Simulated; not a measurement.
# Pd3CrO4, PBE +U: a self-consistent calculation at fixed positions

Program: an electronic-structure code (development build), plane waves with its own PAW datasets. The cell is a known structure type with other elements put in, at an estimated volume. It was generated, and needn't be a real material.

## Input

Lengths are in Å, energies in eV and positions fractional. Keys for the starting density, mixing and convergence are left out.

```yaml
crystal:
  lattice:
    - [0.0, 4.65114144, 0.0]
    - [4.65114144, 0.0, 0.0]
    - [2.32557072, 2.32557072, -4.54283745]
  atoms:
    - { symbol: Pd, position: [0.5, 0.5, 0.0] }
    - { symbol: Cr, position: [0.0, 0.0, 0.0] }
    - { symbol: Pd, position: [0.25, 0.75, 0.5] }
    - { symbol: Pd, position: [0.75, 0.25, 0.5] }
    - { symbol: O, position: [0.0989, 0.7005, 0.2006] }
    - { symbol: O, position: [0.2995, 0.2995, 0.7994] }
    - { symbol: O, position: [0.7005, 0.0989, 0.2006] }
    - { symbol: O, position: [0.9011, 0.9011, 0.7994] }
kpoints:
  mp_grid: { grid: [4, 4, 4], shift: [0.0, 0.0, 0.5] }
magnetization:
  spin_polarized: true
scf:
  occupations: { method: fermi_dirac }
hamiltonian:
  pseudopotentials: { kind: paw }
  xc: pbe
  hubbard:
    projectors: all-electron-ortho-atomic
    sites:
      - { species: Cr, l: d, u: 6.98, j: 0.69 }
      - { species: Pd, l: d, u: 2.59, j: 0.87 }
total_charge: -1
basis:
  ecutwfc: 420
```

## Result

- Free energy: -26536.7935 eV per cell, -3317.0992 eV per atom (its zero depends on the PAW datasets)
- Energy extrapolated to zero smearing: -26536.7336 eV per cell
- Valence electrons: 93
- k-points at the start of the run: 32 (the crystal's symmetry wasn't imposed)
- Spin: collinear
- Total spin moment of the cell: about -1.0 μB

Electrons near each atom are the smooth valence density's integral over a sphere (radii in Å: Pd 1.40, Cr 1.40, O 0.95). The spheres may overlap, only waves up to 11 Å⁻¹ are summed, and the values aren't ionic charges. The spin moments are the program's own, from other spheres that don't overlap.

| Atom | Electrons | Spin moment, μB |
|---|---|---|
| Pd 1 | 17.36 | -0.53 |
| Cr 2 | 18.00 | 0.90 |
| Pd 3 | 17.42 | -0.46 |
| Pd 4 | 17.42 | -0.46 |
| O 5 | 5.89 | -0.15 |
| O 6 | 5.89 | -0.15 |
| O 7 | 5.89 | -0.15 |
| O 8 | 5.89 | -0.15 |

Long-wave Fourier components of the smooth valence density, as its integral over the cell times exp(-iG·r), in electrons:

| h k l | d, Å | Re | Im |
|---|---|---|---|
| 0 0 1 | 4.543 | 3.02 | 0.00 |
| 0 1 0 | 4.140 | 2.00 | 0.00 |
| 0 1 1 | 4.140 | 2.00 | 0.00 |
| 1 0 0 | 4.140 | 2.00 | 0.00 |
| 1 0 1 | 4.140 | 2.00 | 0.00 |
| 1 1 1 | 3.289 | -0.81 | 0.00 |
| 1 -1 0 | 3.289 | -0.81 | 0.00 |
| 1 1 0 | 2.664 | 40.8 | 14.0 |
| 1 1 2 | 2.664 | 40.8 | -14.0 |
| 1 -1 1 | 2.664 | 40.8 | 14.0 |
| 1 -1 -1 | 2.664 | 40.8 | -14.0 |
| 0 1 2 | 2.538 | -3.30 | 0.00 |
| 0 1 -1 | 2.538 | -3.30 | 0.00 |
| 1 0 2 | 2.538 | -3.30 | 0.00 |

This state isn't known to be the ground state.
